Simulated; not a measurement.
# Ni4Li2Sn2, PBE: a self-consistent calculation at fixed positions

Program: an electronic-structure code (development build), plane waves with its own PAW datasets. The cell is a crystal's, with a point defect. It was generated, and needn't be a real material.

## Input

Lengths are in Å, energies in eV and positions fractional. Keys for the starting density, mixing and convergence are left out.

```yaml
crystal:
  lattice:
    - [-2.878282, 0.012154, 2.897071]
    - [2.848715, -0.018848, 2.867504]
    - [-0.031001, 5.880541, -0.006694]
  atoms:
    - { symbol: Ni, position: [0.077914, 0.511994, 0.217163] }
    - { symbol: Ni, position: [0.539089, 0.968816, 0.670668] }
    - { symbol: Li, position: [0.939464, 0.44302, 0.717754] }
    - { symbol: Ni, position: [0.524063, 0.932762, 0.245091] }
    - { symbol: Li, position: [0.036226, 0.996874, 0.502579] }
    - { symbol: Ni, position: [0.474814, 0.537464, 0.003828] }
    - { symbol: Sn, position: [0.946832, 0.951922, 0.035237] }
    - { symbol: Sn, position: [0.557616, 0.448795, 0.497298] }
kpoints:
  mp_grid: { grid: [5, 5, 3], shift: [0.0, 0.0, 0.0] }
magnetization:
  spin_polarized: false
scf:
  occupations: { method: fermi_dirac, width: 0.0273 }
  lower_state_search: "off"
hamiltonian:
  pseudopotentials: { kind: paw }
  xc: pbe
basis:
  ecutwfc: 420
```

## Result

- Free energy: -35812.9959 eV per cell, -4476.6245 eV per atom (its zero depends on the PAW datasets)
- Energy extrapolated to zero smearing: -35812.9894 eV per cell
- Valence electrons: 106
- k-points at the start of the run: 38
- Spin: not polarised

Electrons near each atom are the smooth valence density's integral over a sphere (radii in Å: Ni 1.38, Li 1.40, Sn 1.40). The spheres may overlap, only waves up to 11 Å⁻¹ are summed, and the values aren't ionic charges.

| Atom | Electrons |
|---|---|
| Ni 1 | 18.44 |
| Ni 2 | 18.15 |
| Li 3 | 3.71 |
| Ni 4 | 18.48 |
| Li 5 | 3.50 |
| Ni 6 | 18.13 |
| Sn 7 | 12.98 |
| Sn 8 | 12.94 |

Long-wave Fourier components of the smooth valence density, as its integral over the cell times exp(-iG·r), in electrons:

| h k l | d, Å | Re | Im |
|---|---|---|---|
| 0 0 1 | 5.880 | 9.18 | -18.9 |
| 1 0 0 | 4.084 | -27.4 | 3.72 |
| 0 1 0 | 4.042 | -0.92 | 13.1 |
| 1 0 1 | 3.364 | 1.31 | -15.3 |
| 0 1 -1 | 3.345 | -13.9 | -2.11 |
| 1 0 -1 | 3.345 | 16.5 | 4.66 |
| 0 1 1 | 3.317 | -2.30 | 17.9 |
| 0 0 2 | 2.940 | -4.25 | -22.3 |
| 1 1 0 | 2.882 | -9.59 | 5.98 |
| 1 -1 0 | 2.863 | -9.37 | 18.3 |
| 1 1 -1 | 2.591 | 8.30 | -3.64 |
| 1 1 1 | 2.586 | 17.8 | 13.6 |
| 1 -1 1 | 2.585 | 21.7 | 16.9 |
| 1 -1 -1 | 2.563 | 7.16 | 0.37 |

This state isn't known to be the ground state.
